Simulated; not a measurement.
# Zr6P2S8, r2SCAN: a self-consistent calculation at fixed positions

Program: an electronic-structure code (development build), plane waves with its own PAW datasets. The cell is a known structure type with other elements put in, then strained and with its atoms displaced. It was generated, and needn't be a real material.

## Input

Lengths are in Å, energies in eV and positions fractional. Keys for the starting density, mixing and convergence are left out.

```yaml
crystal:
  lattice:
    - [6.722148, -0.003012, 0.00295]
    - [-0.003012, 6.669038, 0.017336]
    - [0.003003, 0.017646, 6.815665]
  atoms:
    - { symbol: Zr, position: [0.998056, 0.492241, 0.445696] }
    - { symbol: Zr, position: [0.513527, 0.99932, 0.588448] }
    - { symbol: Zr, position: [0.520559, 0.980182, 0.082092] }
    - { symbol: Zr, position: [0.98908, 0.512353, 0.934177] }
    - { symbol: Zr, position: [0.989535, 0.993394, 0.001966] }
    - { symbol: Zr, position: [0.481121, 0.503432, 0.512213] }
    - { symbol: P, position: [0.009298, 0.027273, 0.50574] }
    - { symbol: P, position: [0.486912, 0.514432, 0.995279] }
    - { symbol: S, position: [0.319983, 0.348424, 0.16438] }
    - { symbol: S, position: [0.339204, 0.692112, 0.822807] }
    - { symbol: S, position: [0.66768, 0.644828, 0.173574] }
    - { symbol: S, position: [0.660597, 0.313309, 0.825719] }
    - { symbol: S, position: [0.809499, 0.162414, 0.334341] }
    - { symbol: S, position: [0.836401, 0.819191, 0.672813] }
    - { symbol: S, position: [0.195461, 0.847592, 0.320844] }
    - { symbol: S, position: [0.14207, 0.178246, 0.68191] }
kpoints:
  mp_grid: { grid: [3, 3, 3], shift: [0.5, 0.0, 0.0] }
magnetization:
  spin_polarized: false
scf:
  occupations: { method: fermi_dirac }
  lower_state_search: "off"
hamiltonian:
  pseudopotentials: { kind: paw }
  xc: r2scan
basis:
  ecutwfc: 500
```

## Result

- Free energy: -33939.5327 eV per cell, -2121.2208 eV per atom (its zero depends on the PAW datasets)
- Energy extrapolated to zero smearing: -33939.3171 eV per cell
- Valence electrons: 130
- k-points at the start of the run: 14
- Spin: not polarised

Electrons near each atom are the smooth valence density's integral over a sphere (radii in Å: Zr 1.40, P 1.39, S 1.32). The spheres may overlap, only waves up to 11 Å⁻¹ are summed, and the values aren't ionic charges.

| Atom | Electrons |
|---|---|
| Zr 1 | 9.95 |
| Zr 2 | 10.00 |
| Zr 3 | 10.01 |
| Zr 4 | 9.96 |
| Zr 5 | 9.98 |
| Zr 6 | 9.97 |
| P 7 | 6.06 |
| P 8 | 6.18 |
| S 9 | 5.67 |
| S 10 | 5.75 |
| S 11 | 5.79 |
| S 12 | 5.56 |
| S 13 | 5.68 |
| S 14 | 5.60 |
| S 15 | 5.50 |
| S 16 | 5.90 |

Long-wave Fourier components of the smooth valence density, as its integral over the cell times exp(-iG·r), in electrons:

| h k l | d, Å | Re | Im |
|---|---|---|---|
| 0 0 1 | 6.816 | 0.24 | 2.33 |
| 1 0 0 | 6.722 | -0.56 | 2.11 |
| 0 1 0 | 6.669 | 0.05 | 1.76 |
| 1 0 1 | 4.788 | 2.58 | 2.24 |
| 1 0 -1 | 4.784 | 3.43 | 0.91 |
| 0 1 1 | 4.779 | 3.82 | 2.60 |
| 0 1 -1 | 4.754 | 3.60 | 3.09 |
| 1 -1 0 | 4.737 | -4.00 | 4.89 |
| 1 1 0 | 4.732 | -2.41 | 0.30 |
| 1 -1 -1 | 3.895 | 0.20 | -1.24 |
| 1 1 1 | 3.895 | -0.68 | 0.31 |
| 1 -1 1 | 3.884 | 1.39 | -1.37 |
| 1 1 -1 | 3.879 | 0.72 | 1.23 |
| 0 0 2 | 3.408 | 19.8 | -4.00 |

This state isn't known to be the ground state.
